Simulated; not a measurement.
# Cs2Br6Zn2, a composed functional: a self-consistent calculation at fixed positions

Program: an electronic-structure code (development build), plane waves with its own PAW datasets. The cell is a known structure type with other elements put in, at an estimated volume, with no exact symmetry. It was generated, and needn't be a real material.

## Input

Lengths are in Å, energies in eV and positions fractional. Keys for the starting density, mixing and convergence are left out.

```yaml
crystal:
  lattice:
    - [7.48215881, 0.14956587, 0.04844344]
    - [-3.6115516, 6.67429261, 0.01022547]
    - [0.04144906, 0.03403332, 6.55399629]
  atoms:
    - { symbol: Cs, position: [0.658573, 0.341934, 0.216205] }
    - { symbol: Cs, position: [0.366133, 0.686958, 0.751446] }
    - { symbol: Br, position: [0.158743, 0.831288, 0.242828] }
    - { symbol: Br, position: [0.307393, 0.144999, 0.765237] }
    - { symbol: Br, position: [0.184425, 0.356002, 0.28192] }
    - { symbol: Br, position: [0.885046, 0.145434, 0.724472] }
    - { symbol: Br, position: [0.642491, 0.813762, 0.27882] }
    - { symbol: Br, position: [0.832625, 0.646045, 0.753885] }
    - { symbol: Zn, position: [0.958567, 0.998734, 0.003759] }
    - { symbol: Zn, position: [0.00123, 0.983551, 0.52741] }
kpoints:
  mp_grid: { grid: [3, 3, 3], shift: [0.0, 0.0, 0.0] }
magnetization:
  spin_polarized: false
scf:
  occupations: { method: cold, width: 0.1506 }
  lower_state_search: "off"
hamiltonian:
  pseudopotentials: { kind: paw }
  xc: { exchange: { pbe: 0.78, b88: 0.22 }, correlation: pbesol }
basis:
  ecutwfc: 420
```

## Result

- Free energy: -34791.7337 eV per cell, -3479.1734 eV per atom (its zero depends on the PAW datasets)
- Energy extrapolated to zero smearing: -34791.7337 eV per cell
- Valence electrons: 84
- k-points at the start of the run: 14
- Spin: not polarised

Electrons near each atom are the smooth valence density's integral over a sphere (radii in Å: Cs 1.40, Br 1.40, Zn 1.40). The spheres may overlap, only waves up to 11 Å⁻¹ are summed, and the values aren't ionic charges.

| Atom | Electrons |
|---|---|
| Cs 1 | 6.68 |
| Cs 2 | 6.68 |
| Br 3 | 6.03 |
| Br 4 | 6.11 |
| Br 5 | 6.04 |
| Br 6 | 6.26 |
| Br 7 | 6.04 |
| Br 8 | 6.07 |
| Zn 9 | 10.95 |
| Zn 10 | 11.19 |

Long-wave Fourier components of the smooth valence density, as its integral over the cell times exp(-iG·r), in electrons:

| h k l | d, Å | Re | Im |
|---|---|---|---|
| 0 1 0 | 6.745 | 20.4 | 3.16 |
| 1 0 0 | 6.651 | 20.1 | 0.96 |
| 0 0 1 | 6.553 | -0.55 | 1.76 |
| 1 -1 0 | 6.434 | 23.3 | 1.91 |
| 0 1 1 | 4.724 | -1.39 | 2.62 |
| 1 0 1 | 4.706 | -0.32 | 6.21 |
| 0 1 -1 | 4.677 | 0.67 | -5.31 |
| 1 0 -1 | 4.631 | -2.20 | -0.71 |
| 1 -1 1 | 4.605 | -2.59 | 2.64 |
| 1 -1 -1 | 4.577 | 0.11 | -3.69 |
| 1 1 0 | 3.922 | 19.0 | -0.50 |
| 1 -2 0 | 3.789 | 19.4 | 2.85 |
| 2 -1 0 | 3.739 | 18.9 | 3.08 |
| 1 1 1 | 3.388 | 4.58 | 2.47 |

This state isn't known to be the ground state.
